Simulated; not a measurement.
# TiC31, r2SCAN: a self-consistent calculation at fixed positions

Program: an electronic-structure code (development build), plane waves with its own PAW datasets. The cell is a crystal's, with a point defect. It was generated, and needn't be a real material.

## Input

Lengths are in Å, energies in eV and positions fractional. Keys for the starting density, mixing and convergence are left out.

```yaml
crystal:
  lattice:
    - [-3.54494585, 3.54494585, 3.54494585]
    - [3.54494585, -3.54494585, 3.54494585]
    - [3.54494585, 3.54494585, -3.54494585]
  atoms:
    - { symbol: Ti, position: [0.0, 0.0, 0.0], spin: 2.0 }
    - { symbol: C, position: [0.0, 0.25, 0.75] }
    - { symbol: C, position: [0.0, 0.5, 0.5] }
    - { symbol: C, position: [0.0, 0.75, 0.25] }
    - { symbol: C, position: [0.25, 0.0, 0.75] }
    - { symbol: C, position: [0.25, 0.25, 0.5] }
    - { symbol: C, position: [0.25, 0.5, 0.25] }
    - { symbol: C, position: [0.25, 0.75, 0.0] }
    - { symbol: C, position: [0.5, 0.0, 0.5] }
    - { symbol: C, position: [0.5, 0.25, 0.25] }
    - { symbol: C, position: [0.5, 0.5, 0.0] }
    - { symbol: C, position: [0.5, 0.75, 0.75] }
    - { symbol: C, position: [0.75, 0.0, 0.25] }
    - { symbol: C, position: [0.75, 0.25, 0.0] }
    - { symbol: C, position: [0.75, 0.5, 0.75] }
    - { symbol: C, position: [0.75, 0.75, 0.5] }
    - { symbol: C, position: [0.253138897, 0.253138897, 0.253138897] }
    - { symbol: C, position: [0.25, 0.5, 0.0] }
    - { symbol: C, position: [0.25, 0.75, 0.75] }
    - { symbol: C, position: [0.25, 0.0, 0.5] }
    - { symbol: C, position: [0.5, 0.25, 0.0] }
    - { symbol: C, position: [0.5, 0.5, 0.75] }
    - { symbol: C, position: [0.5, 0.75, 0.5] }
    - { symbol: C, position: [0.5, 0.0, 0.25] }
    - { symbol: C, position: [0.75, 0.25, 0.75] }
    - { symbol: C, position: [0.75, 0.5, 0.5] }
    - { symbol: C, position: [0.75, 0.75, 0.25] }
    - { symbol: C, position: [0.746861103, 0.0, 0.0] }
    - { symbol: C, position: [0.0, 0.25, 0.5] }
    - { symbol: C, position: [0.0, 0.5, 0.25] }
    - { symbol: C, position: [0.0, 0.746861103, 0.0] }
    - { symbol: C, position: [0.0, 0.0, 0.746861103] }
kpoints:
  mp_grid: { grid: [4, 4, 4], shift: [0.0, 0.0, 0.0] }
magnetization:
  spin_polarized: true
scf:
  occupations: { method: gaussian, width: 0.0939 }
hamiltonian:
  pseudopotentials: { kind: paw }
  xc: r2scan
basis:
  ecutwfc: 500
total_charge: -2
```

## Result

- Free energy: -10247.4785 eV per cell, -320.2337 eV per atom (its zero depends on the PAW datasets)
- Energy extrapolated to zero smearing: -10247.4762 eV per cell
- Valence electrons: 138
- k-points at the start of the run: 8
- Spin: collinear
- Total spin moment of the cell: about 1.9 μB

Electrons near each atom are the smooth valence density's integral over a sphere (radii in Å: Ti 1.40, C 1.06). The spheres may overlap, only waves up to 11 Å⁻¹ are summed, and the values aren't ionic charges. The spin moments are the program's own, from other spheres that don't overlap.

| Atom | Electrons | Spin moment, μB |
|---|---|---|
| Ti 1 | 16.04 | 0.41 |
| C 2 | 4.83 | 0.03 |
| C 3 | 4.82 | 0.01 |
| C 4 | 4.83 | 0.03 |
| C 5 | 4.83 | 0.03 |
| C 6 | 4.83 | 0.03 |
| C 7 | 4.83 | 0.03 |
| C 8 | 4.83 | 0.03 |
| C 9 | 4.82 | 0.01 |
| C 10 | 4.83 | 0.03 |
| C 11 | 4.82 | 0.01 |
| C 12 | 4.83 | 0.03 |
| C 13 | 4.83 | 0.03 |
| C 14 | 4.83 | 0.03 |
| C 15 | 4.83 | 0.03 |
| C 16 | 4.83 | 0.03 |
| C 17 | 5.33 | 0.00 |
| C 18 | 4.82 | 0.00 |
| C 19 | 4.82 | 0.00 |
| C 20 | 4.82 | 0.00 |
| C 21 | 4.82 | 0.00 |
| C 22 | 4.82 | 0.00 |
| C 23 | 4.82 | 0.00 |
| C 24 | 4.82 | 0.00 |
| C 25 | 4.82 | 0.00 |
| C 26 | 4.82 | 0.00 |
| C 27 | 4.82 | 0.00 |
| C 28 | 5.33 | 0.00 |
| C 29 | 4.82 | 0.00 |
| C 30 | 4.82 | 0.00 |
| C 31 | 5.33 | 0.00 |
| C 32 | 5.33 | 0.00 |

Long-wave Fourier components of the smooth valence density, as its integral over the cell times exp(-iG·r), in electrons:

| h k l | d, Å | Re | Im |
|---|---|---|---|
| 1 0 0 | 5.013 | 6.95 | 0.00 |
| 0 0 1 | 5.013 | 6.95 | 0.00 |
| 0 1 0 | 5.013 | 6.95 | 0.00 |
| 0 1 -1 | 5.013 | 6.95 | 0.00 |
| 1 0 -1 | 5.013 | 6.95 | 0.00 |
| 1 -1 0 | 5.013 | 6.95 | 0.00 |
| 1 1 -1 | 3.545 | 5.88 | 0.00 |
| 1 -1 1 | 3.545 | 5.88 | 0.00 |
| 1 -1 -1 | 3.545 | 5.88 | 0.00 |
| 0 1 1 | 2.894 | 5.35 | 0.31 |
| 0 1 -2 | 2.894 | 5.35 | 0.31 |
| 0 2 -1 | 2.894 | 5.35 | -0.31 |
| 1 0 1 | 2.894 | 5.35 | 0.31 |
| 1 1 0 | 2.894 | 5.35 | 0.31 |

This state isn't known to be the ground state.
